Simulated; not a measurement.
# Li2Br2BeTe, r2SCAN: a self-consistent calculation at fixed positions

Program: an electronic-structure code (development build), plane waves with its own PAW datasets. The cell is a stack of two films. It was generated, and needn't be a real material.

## Input

Lengths are in Å, energies in eV and positions fractional. Keys for the starting density, mixing and convergence are left out.

```yaml
crystal:
  lattice:
    - [3.895821, 0.008706, 0.012334]
    - [1.95545, 3.40861, -0.000611]
    - [0.031123, -0.019749, 9.740906]
  atoms:
    - { symbol: Li, position: [0.327493, 0.570853, 0.230567] }
    - { symbol: Li, position: [0.67899, 0.858671, 0.572535] }
    - { symbol: Br, position: [0.658687, 0.863286, 0.082163] }
    - { symbol: Br, position: [0.068764, 0.183848, 0.394625] }
    - { symbol: Be, position: [0.92704, 0.419634, 0.788193] }
    - { symbol: Te, position: [0.238183, 0.753037, 0.874321] }
kpoints:
  mp_grid: { grid: [5, 5, 2], shift: [0.0, 0.5, 0.5] }
magnetization:
  spin_polarized: false
scf:
  occupations: { method: fermi_dirac }
  lower_state_search: "off"
hamiltonian:
  pseudopotentials: { kind: paw }
  xc: r2scan
basis:
  ecutwfc: 500
```

## Result

- Free energy: -13088.6050 eV per cell, -2181.4342 eV per atom (its zero depends on the PAW datasets)
- Energy extrapolated to zero smearing: -13088.6047 eV per cell
- Valence electrons: 38
- k-points at the start of the run: 25
- Spin: not polarised

Electrons near each atom are the smooth valence density's integral over a sphere (radii in Å: Li 1.40, Br 1.40, Be 1.31, Te 1.40). The spheres may overlap, only waves up to 11 Å⁻¹ are summed, and the values aren't ionic charges.

| Atom | Electrons |
|---|---|
| Li 1 | 2.59 |
| Li 2 | 2.38 |
| Br 3 | 6.24 |
| Br 4 | 6.14 |
| Be 5 | 1.84 |
| Te 6 | 14.25 |

Long-wave Fourier components of the smooth valence density, as its integral over the cell times exp(-iG·r), in electrons:

| h k l | d, Å | Re | Im |
|---|---|---|---|
| 0 0 1 | 9.741 | 9.43 | 3.68 |
| 0 0 2 | 4.870 | 1.69 | 11.6 |
| 0 1 0 | 3.404 | 2.81 | 11.9 |
| 1 1 0 | 3.388 | 6.07 | -1.45 |
| 1 0 0 | 3.375 | 0.94 | -8.51 |
| 0 0 3 | 3.247 | -7.47 | 3.55 |
| 0 1 -1 | 3.218 | 6.80 | 10.3 |
| 0 1 1 | 3.210 | -7.76 | 10.1 |
| 1 1 1 | 3.203 | 5.11 | 9.05 |
| 1 1 -1 | 3.196 | 6.69 | -3.13 |
| 1 0 1 | 3.196 | 2.35 | -4.47 |
| 1 0 -1 | 3.182 | -7.47 | -5.72 |
| 0 1 -2 | 2.796 | 7.13 | 1.40 |
| 1 1 2 | 2.786 | -0.60 | 10.8 |

This state isn't known to be the ground state.
